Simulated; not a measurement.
# Cs2Sc2H2Se6, PBE: a self-consistent calculation at fixed positions

Program: an electronic-structure code (development build), plane waves with its own PAW datasets. The cell is a known structure type with other elements put in, at an estimated volume. It was generated, and needn't be a real material.

## Input

Lengths are in Å, energies in eV and positions fractional. Keys for the starting density, mixing and convergence are left out.

```yaml
crystal:
  lattice:
    - [4.115824, 0.0, 0.0]
    - [2.057912, -7.588363, 0.0]
    - [0.0, 0.0, -10.83878]
  atoms:
    - { symbol: Cs, position: [0.73992, 0.52016, 0.75] }
    - { symbol: Cs, position: [0.26008, 0.47984, 0.25] }
    - { symbol: Sc, position: [0.0, 0.0, 0.0] }
    - { symbol: Sc, position: [0.0, 0.0, 0.5] }
    - { symbol: H, position: [0.46059, 0.07882, 0.75] }
    - { symbol: H, position: [0.53941, 0.92118, 0.25] }
    - { symbol: Se, position: [0.37968, 0.24064, 0.94265] }
    - { symbol: Se, position: [0.62032, 0.75936, 0.44265] }
    - { symbol: Se, position: [0.62032, 0.75936, 0.05735] }
    - { symbol: Se, position: [0.37968, 0.24064, 0.55735] }
    - { symbol: Se, position: [0.05425, 0.8915, 0.75] }
    - { symbol: Se, position: [0.94575, 0.1085, 0.25] }
kpoints:
  mp_grid: { grid: [5, 3, 2], shift: [0.5, 0.5, 0.0] }
magnetization:
  spin_polarized: false
scf:
  occupations: { method: gaussian, width: 0.043 }
  lower_state_search: "off"
hamiltonian:
  pseudopotentials: { kind: paw }
  xc: pbe
basis:
  ecutwfc: 420
```

## Result

- Free energy: -48467.1828 eV per cell, -4038.9319 eV per atom (its zero depends on the PAW datasets)
- Energy extrapolated to zero smearing: -48467.1764 eV per cell
- Valence electrons: 138
- k-points at the start of the run: 16
- Spin: not polarised

Electrons near each atom are the smooth valence density's integral over a sphere (radii in Å: Cs 1.40, Sc 1.40, H 0.66, Se 1.40). The spheres may overlap, only waves up to 11 Å⁻¹ are summed, and the values aren't ionic charges.

| Atom | Electrons |
|---|---|
| Cs 1 | 6.69 |
| Cs 2 | 6.69 |
| Sc 3 | 9.30 |
| Sc 4 | 9.30 |
| H 5 | 0.40 |
| H 6 | 0.40 |
| Se 7 | 14.89 |
| Se 8 | 14.89 |
| Se 9 | 14.89 |
| Se 10 | 14.89 |
| Se 11 | 14.85 |
| Se 12 | 14.85 |

Long-wave Fourier components of the smooth valence density, as its integral over the cell times exp(-iG·r), in electrons:

| h k l | d, Å | Re | Im |
|---|---|---|---|
| 0 1 0 | 7.588 | 33.3 | 0.00 |
| 0 1 1 | 6.216 | 1.33 | 0.00 |
| 0 1 -1 | 6.216 | -1.33 | 0.00 |
| 0 0 2 | 5.419 | 17.9 | 0.00 |
| 0 1 2 | 4.410 | 6.86 | 0.00 |
| 0 1 -2 | 4.410 | 6.86 | 0.00 |
| 1 0 0 | 3.972 | 0.10 | 0.00 |
| 1 1 0 | 3.972 | 0.10 | 0.00 |
| 0 2 0 | 3.794 | -20.4 | 0.00 |
| 1 0 1 | 3.730 | 11.9 | 0.00 |
| 1 0 -1 | 3.730 | -11.9 | 0.00 |
| 1 1 1 | 3.730 | -11.9 | 0.00 |
| 1 1 -1 | 3.730 | 11.9 | 0.00 |
| 0 2 1 | 3.581 | -18.5 | 0.00 |

This state isn't known to be the ground state.
